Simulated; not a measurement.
# BiCuCs2Br6, r2SCAN: a self-consistent calculation at fixed positions

Program: an electronic-structure code (development build), plane waves with its own PAW datasets. The cell is a known structure type with other elements put in, at an estimated volume. It was generated, and needn't be a real material.

## Input

Lengths are in Å, energies in eV and positions fractional. Keys for the starting density, mixing and convergence are left out.

```yaml
crystal:
  lattice:
    - [0.0, 5.566576, 5.566576]
    - [5.566576, 0.0, 5.566576]
    - [5.566576, 5.566576, 0.0]
  atoms:
    - { symbol: Bi, position: [0.0, 0.0, 0.0] }
    - { symbol: Cu, position: [0.5, 0.5, 0.5] }
    - { symbol: Cs, position: [0.25, 0.25, 0.25] }
    - { symbol: Cs, position: [0.75, 0.75, 0.75] }
    - { symbol: Br, position: [0.25055, 0.74945, 0.25055] }
    - { symbol: Br, position: [0.25055, 0.74945, 0.74945] }
    - { symbol: Br, position: [0.74945, 0.25055, 0.74945] }
    - { symbol: Br, position: [0.74945, 0.25055, 0.25055] }
    - { symbol: Br, position: [0.25055, 0.25055, 0.74945] }
    - { symbol: Br, position: [0.74945, 0.74945, 0.25055] }
kpoints:
  mp_grid: { grid: [3, 3, 3], shift: [0.0, 0.0, 0.0] }
magnetization:
  spin_polarized: false
scf:
  occupations: { method: cold, width: 0.0975 }
  lower_state_search: "off"
hamiltonian:
  pseudopotentials: { kind: paw }
  xc: r2scan
basis:
  ecutwfc: 500
```

## Result

- Free energy: -47183.6622 eV per cell, -4718.3662 eV per atom (its zero depends on the PAW datasets)
- Energy extrapolated to zero smearing: -47183.6622 eV per cell
- Valence electrons: 94
- k-points at the start of the run: 4
- Spin: not polarised

Electrons near each atom are the smooth valence density's integral over a sphere (radii in Å: Bi 1.40, Cu 1.40, Cs 1.40, Br 1.40). The spheres may overlap, only waves up to 11 Å⁻¹ are summed, and the values aren't ionic charges.

| Atom | Electrons |
|---|---|
| Bi 1 | 12.63 |
| Cu 2 | 18.03 |
| Cs 3 | 6.68 |
| Cs 4 | 6.68 |
| Br 5 | 6.10 |
| Br 6 | 6.10 |
| Br 7 | 6.10 |
| Br 8 | 6.10 |
| Br 9 | 6.10 |
| Br 10 | 6.10 |

Long-wave Fourier components of the smooth valence density, as its integral over the cell times exp(-iG·r), in electrons:

| h k l | d, Å | Re | Im |
|---|---|---|---|
| 0 0 1 | 6.428 | -5.30 | 0.00 |
| 0 1 0 | 6.428 | -5.30 | 0.00 |
| 1 0 0 | 6.428 | -5.30 | 0.00 |
| 1 1 1 | 6.428 | -5.30 | 0.00 |
| 0 1 1 | 5.567 | 27.7 | 0.00 |
| 1 0 1 | 5.567 | 27.7 | 0.00 |
| 1 1 0 | 5.567 | 27.7 | 0.00 |
| 0 1 -1 | 3.936 | 26.4 | 0.00 |
| 1 0 -1 | 3.936 | 26.4 | 0.00 |
| 1 1 2 | 3.936 | 26.4 | 0.00 |
| 1 2 1 | 3.936 | 26.4 | 0.00 |
| 1 -1 0 | 3.936 | 26.4 | 0.00 |
| 2 1 1 | 3.936 | 26.4 | 0.00 |
| 1 1 -1 | 3.357 | -6.53 | 0.00 |

This state isn't known to be the ground state.
